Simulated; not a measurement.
# Se4In2Cd, r2SCAN: a self-consistent calculation at fixed positions

Program: an electronic-structure code (development build), plane waves with its own PAW datasets. The cell is a known structure type with other elements put in, then strained and with its atoms displaced. It was generated, and needn't be a real material. It carries a charge of -1 e.

## Input

Lengths are in Å, energies in eV and positions fractional. Keys for the starting density, mixing and convergence are left out.

```yaml
crystal:
  lattice:
    - [-0.064036, 5.695509, -0.032951]
    - [5.779837, -0.064036, 0.013085]
    - [2.844818, 2.848682, -5.82776]
  atoms:
    - { symbol: Se, position: [0.324272, 0.384136, 0.753503], spin: 0.1429 }
    - { symbol: Se, position: [0.577794, 0.088344, 0.251304], spin: 0.1429 }
    - { symbol: Se, position: [0.880247, 0.832204, 0.759289], spin: 0.1429 }
    - { symbol: Se, position: [0.115127, 0.644211, 0.271646], spin: 0.1429 }
    - { symbol: In, position: [0.74063, 0.266608, 0.489377], spin: 0.1429 }
    - { symbol: Cd, position: [0.030495, 0.994475, 0.996839], spin: 0.1429 }
    - { symbol: In, position: [0.51218, 0.495872, 0.992513], spin: 0.1429 }
kpoints:
  mp_grid: { grid: [4, 4, 3], shift: [0.5, 0.5, 0.0] }
magnetization:
  spin_polarized: true
scf:
  occupations: { method: fermi_dirac, width: 0.0472 }
hamiltonian:
  pseudopotentials: { kind: paw }
  xc: r2scan
basis:
  ecutwfc: 500
total_charge: -1.0
```

## Result

- Free energy: -41398.6986 eV per cell, -5914.0998 eV per atom (its zero depends on the PAW datasets)
- Energy extrapolated to zero smearing: -41398.6958 eV per cell
- Valence electrons: 111
- k-points at the start of the run: 24
- Spin: collinear, with every site's spin moment under 0.01 μB

Electrons near each atom are the smooth valence density's integral over a sphere (radii in Å: Se 1.40, In 1.40, Cd 1.40). The spheres may overlap, only waves up to 11 Å⁻¹ are summed, and the values aren't ionic charges.

| Atom | Electrons |
|---|---|
| Se 1 | 15.30 |
| Se 2 | 15.14 |
| Se 3 | 15.25 |
| Se 4 | 15.25 |
| In 5 | 11.55 |
| Cd 6 | 19.09 |
| In 7 | 11.68 |

Long-wave Fourier components of the smooth valence density, as the integral over the cell of the density times exp(-iG·r), in electrons:

| h k l | d, Å | Re | Im |
|---|---|---|---|
| 0 0 1 | 5.817 | 16.7 | 0.24 |
| 0 1 0 | 5.184 | 5.40 | -3.58 |
| 0 1 1 | 5.167 | 9.01 | 2.80 |
| 1 0 1 | 5.138 | 7.24 | -5.61 |
| 1 0 0 | 5.092 | 7.86 | 2.33 |
| 1 -1 0 | 4.102 | 14.1 | -8.34 |
| 1 1 1 | 4.011 | 14.0 | -3.85 |
| 1 -1 1 | 3.370 | 29.3 | 44.0 |
| 1 -1 -1 | 3.335 | 36.5 | -48.8 |
| 1 1 2 | 3.310 | 36.3 | -44.7 |
| 1 1 0 | 3.295 | 19.4 | 41.2 |
| 0 1 -1 | 3.227 | 7.93 | 13.1 |
| 1 0 2 | 3.223 | 4.61 | 12.8 |
| 0 1 2 | 3.214 | 3.24 | -14.2 |

This state isn't known to be the ground state.
